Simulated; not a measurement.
# Pt4Tb2, r2SCAN: a self-consistent calculation at fixed positions

Program: an electronic-structure code (development build), plane waves with its own PAW datasets. The cell is a known structure type with other elements put in, at an estimated volume. It was generated, and needn't be a real material.

## Input

Lengths are in Å, energies in eV and positions fractional. Keys for the starting density, mixing and convergence are left out.

```yaml
crystal:
  lattice:
    - [0.0, 3.789741, 3.789741]
    - [3.789741, 0.0, 3.789741]
    - [3.789741, 3.789741, 0.0]
  atoms:
    - { symbol: Pt, position: [0.625, 0.625, 0.625] }
    - { symbol: Pt, position: [0.125, 0.625, 0.625] }
    - { symbol: Pt, position: [0.625, 0.625, 0.125] }
    - { symbol: Pt, position: [0.625, 0.125, 0.625] }
    - { symbol: Tb, position: [0.0, 0.0, 0.0] }
    - { symbol: Tb, position: [0.25, 0.25, 0.25] }
kpoints:
  mp_grid: { grid: [4, 4, 4], shift: [0.0, 0.0, 0.0] }
magnetization:
  spin_polarized: false
scf:
  occupations: { method: fermi_dirac, width: 0.1157 }
  lower_state_search: standard
hamiltonian:
  pseudopotentials: { kind: paw }
  xc: r2scan
basis:
  ecutwfc: 500
```

## Result

- Free energy: -70056.9516 eV per cell, -11676.1586 eV per atom (its zero depends on the PAW datasets)
- Energy extrapolated to zero smearing: -70056.7519 eV per cell
- Valence electrons: 110
- k-points at the start of the run: 36 (the crystal's symmetry wasn't imposed)
- Spin: not polarised

Electrons near each atom are the smooth valence density's integral over a sphere (radii in Å: Pt 1.40, Tb 1.40). The spheres may overlap, only waves up to 11 Å⁻¹ are summed, and the values aren't ionic charges.

| Atom | Electrons |
|---|---|
| Pt 1 | 17.24 |
| Pt 2 | 17.24 |
| Pt 3 | 17.24 |
| Pt 4 | 17.24 |
| Tb 5 | 16.88 |
| Tb 6 | 16.88 |

Long-wave Fourier components of the smooth valence density, as its integral over the cell times exp(-iG·r), in electrons:

| h k l | d, Å | Re | Im |
|---|---|---|---|
| 0 0 1 | 4.376 | -5.36 | 5.36 |
| 0 1 0 | 4.376 | -5.36 | 5.36 |
| 1 0 0 | 4.376 | -5.36 | 5.36 |
| 1 1 1 | 4.376 | -5.36 | -5.36 |
| 0 1 -1 | 2.680 | 21.0 | 0.00 |
| 1 0 -1 | 2.680 | 21.0 | 0.00 |
| 1 1 2 | 2.680 | 21.0 | 0.00 |
| 1 2 1 | 2.680 | 21.0 | 0.00 |
| 1 -1 0 | 2.680 | 21.0 | 0.00 |
| 2 1 1 | 2.680 | 21.0 | 0.00 |
| 0 1 2 | 2.285 | 20.3 | 20.3 |
| 0 2 1 | 2.285 | 20.3 | 20.3 |
| 1 0 2 | 2.285 | 20.3 | 20.3 |
| 1 1 -1 | 2.285 | 20.3 | -20.3 |

This state isn't known to be the ground state.
